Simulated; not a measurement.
# V2Cu4O8, PBE +U: a self-consistent calculation at fixed positions

Program: an electronic-structure code (development build), plane waves with its own PAW datasets. The cell is a known structure type with other elements put in, at an estimated volume. It was generated, and needn't be a real material.

## Input

Lengths are in Å, energies in eV and positions fractional. Keys for the starting density, mixing and convergence are left out.

```yaml
crystal:
  lattice:
    - [0.0, 4.33936024, 4.33936024]
    - [4.33936024, 0.0, 4.33936024]
    - [4.33936024, 4.33936024, 0.0]
  atoms:
    - { symbol: V, position: [0.125, 0.125, 0.125], spin: 2.0 }
    - { symbol: V, position: [0.875, 0.875, 0.875], spin: 2.0 }
    - { symbol: Cu, position: [0.5, 0.5, 0.5], spin: 1.0 }
    - { symbol: Cu, position: [0.0, 0.5, 0.5], spin: 1.0 }
    - { symbol: Cu, position: [0.5, 0.5, 0.0], spin: 1.0 }
    - { symbol: Cu, position: [0.5, 0.0, 0.5], spin: 1.0 }
    - { symbol: O, position: [0.2602, 0.2602, 0.2602] }
    - { symbol: O, position: [0.2806, 0.7398, 0.7398] }
    - { symbol: O, position: [0.2602, 0.2602, 0.7194] }
    - { symbol: O, position: [0.7398, 0.2806, 0.7398] }
    - { symbol: O, position: [0.7194, 0.2602, 0.2602] }
    - { symbol: O, position: [0.7398, 0.7398, 0.7398] }
    - { symbol: O, position: [0.2602, 0.7194, 0.2602] }
    - { symbol: O, position: [0.7398, 0.7398, 0.2806] }
kpoints:
  mp_grid: { grid: [4, 4, 4], shift: [0.0, 0.0, 0.0] }
magnetization:
  spin_polarized: true
scf:
  occupations: { method: fermi_dirac, width: 0.0124 }
hamiltonian:
  pseudopotentials: { kind: paw }
  xc: pbe
  hubbard:
    projectors: all-electron-ortho-atomic
    sites:
      - { species: Cu, l: d, u_eff: 3.06 }
      - { species: V, l: d, u_eff: 4.24 }
basis:
  ecutwfc: 420
```

## Result

- Free energy: -36850.1847 eV per cell, -2632.1561 eV per atom (its zero depends on the PAW datasets)
- Energy extrapolated to zero smearing: -36850.1831 eV per cell
- Valence electrons: 150
- k-points at the start of the run: 36 (the crystal's symmetry wasn't imposed)
- Spin: collinear
- Total spin moment of the cell: about -2.0 μB

Electrons near each atom are the smooth valence density's integral over a sphere (radii in Å: V 1.40, Cu 1.40, O 0.95). The spheres may overlap, only waves up to 11 Å⁻¹ are summed, and the values aren't ionic charges. The spin moments are the program's own, from other spheres that don't overlap.

| Atom | Electrons | Spin moment, μB |
|---|---|---|
| V 1 | 12.09 | 1.57 |
| V 2 | 12.09 | 1.57 |
| Cu 3 | 18.71 | -0.74 |
| Cu 4 | 18.71 | -0.74 |
| Cu 5 | 18.71 | -0.73 |
| Cu 6 | 18.71 | -0.73 |
| O 7 | 5.63 | -0.36 |
| O 8 | 5.63 | -0.36 |
| O 9 | 5.63 | -0.36 |
| O 10 | 5.63 | -0.38 |
| O 11 | 5.63 | -0.36 |
| O 12 | 5.63 | -0.36 |
| O 13 | 5.63 | -0.38 |
| O 14 | 5.63 | -0.36 |

Long-wave Fourier components of the smooth valence density, as its integral over the cell times exp(-iG·r), in electrons:

| h k l | d, Å | Re | Im |
|---|---|---|---|
| 0 0 1 | 5.011 | -23.1 | 0.00 |
| 0 1 0 | 5.011 | -23.1 | 0.00 |
| 1 0 0 | 5.011 | -23.1 | 0.00 |
| 1 1 1 | 5.011 | 23.1 | 0.00 |
| 0 1 1 | 4.339 | -0.02 | 0.00 |
| 1 0 1 | 4.339 | 0.02 | 0.00 |
| 1 1 0 | 4.339 | -0.02 | 0.00 |
| 0 1 -1 | 3.068 | 17.2 | 0.00 |
| 1 0 -1 | 3.068 | 17.1 | 0.00 |
| 1 1 2 | 3.068 | -17.1 | 0.00 |
| 1 2 1 | 3.068 | -17.2 | 0.00 |
| 1 -1 0 | 3.068 | 17.2 | 0.00 |
| 2 1 1 | 3.068 | -17.1 | 0.00 |
| 0 1 2 | 2.617 | -36.6 | 0.00 |

This state isn't known to be the ground state.
